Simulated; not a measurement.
# Pb6Tb2, PBE: a self-consistent calculation at fixed positions

Program: an electronic-structure code (development build), plane waves with its own PAW datasets. The cell is strained, with displaced atoms. It was generated, and needn't be a real material.

## Input

Lengths are in Å, energies in eV and positions fractional. Keys for the starting density, mixing and convergence are left out.

```yaml
crystal:
  lattice:
    - [4.537496, 0.135028, -4.631342]
    - [0.030944, 4.698286, -0.104084]
    - [4.713056, -0.07314, 4.806902]
  atoms:
    - { symbol: Pb, position: [0.246436, 0.492918, 0.749466] }
    - { symbol: Pb, position: [0.750306, 0.515193, 0.256914] }
    - { symbol: Pb, position: [0.001935, 0.002195, 0.493231] }
    - { symbol: Pb, position: [0.505021, 9.7e-05, 0.009637] }
    - { symbol: Pb, position: [0.252336, 0.50193, 0.244383] }
    - { symbol: Pb, position: [0.750397, 0.506502, 0.75612] }
    - { symbol: Tb, position: [0.997152, 0.993566, 0.997245] }
    - { symbol: Tb, position: [0.499107, 0.999767, 0.492187] }
kpoints:
  mp_grid: { grid: [3, 4, 3], shift: [0.0, 0.0, 0.5] }
magnetization:
  spin_polarized: false
scf:
  occupations: { method: fermi_dirac }
  lower_state_search: "off"
hamiltonian:
  pseudopotentials: { kind: paw }
  xc: pbe
basis:
  ecutwfc: 420
```

## Result

- Free energy: -91318.3172 eV per cell, -11414.7896 eV per atom (its zero depends on the PAW datasets)
- Energy extrapolated to zero smearing: -91317.5134 eV per cell
- Valence electrons: 122
- k-points at the start of the run: 19
- Spin: not polarised

Electrons near each atom are the smooth valence density's integral over a sphere (radii in Å: Pb 1.40, Tb 1.40). The spheres may overlap, only waves up to 11 Å⁻¹ are summed, and the values aren't ionic charges.

| Atom | Electrons |
|---|---|
| Pb 1 | 12.12 |
| Pb 2 | 12.14 |
| Pb 3 | 12.13 |
| Pb 4 | 12.14 |
| Pb 5 | 12.14 |
| Pb 6 | 12.13 |
| Tb 7 | 16.95 |
| Tb 8 | 16.95 |

Long-wave Fourier components of the smooth valence density, as its integral over the cell times exp(-iG·r), in electrons:

| h k l | d, Å | Re | Im |
|---|---|---|---|
| 0 0 1 | 6.729 | 0.33 | -1.77 |
| 1 0 0 | 6.478 | 0.15 | 0.44 |
| 1 0 -1 | 4.713 | 9.10 | -1.17 |
| 0 1 0 | 4.694 | 9.15 | 1.58 |
| 1 0 1 | 4.622 | 9.08 | 2.01 |
| 0 1 -1 | 3.889 | -1.29 | 2.10 |
| 1 1 0 | 3.877 | -1.71 | 0.80 |
| 0 1 1 | 3.812 | 0.76 | -0.79 |
| 1 -1 0 | 3.730 | 1.42 | -0.03 |
| 1 1 -1 | 3.403 | 8.50 | 0.98 |
| 0 0 2 | 3.365 | 8.39 | 2.12 |
| 1 1 1 | 3.318 | 8.48 | 2.28 |
| 1 -1 1 | 3.270 | 8.40 | 0.99 |
| 1 -1 -1 | 3.254 | 8.27 | -0.39 |

This state isn't known to be the ground state.
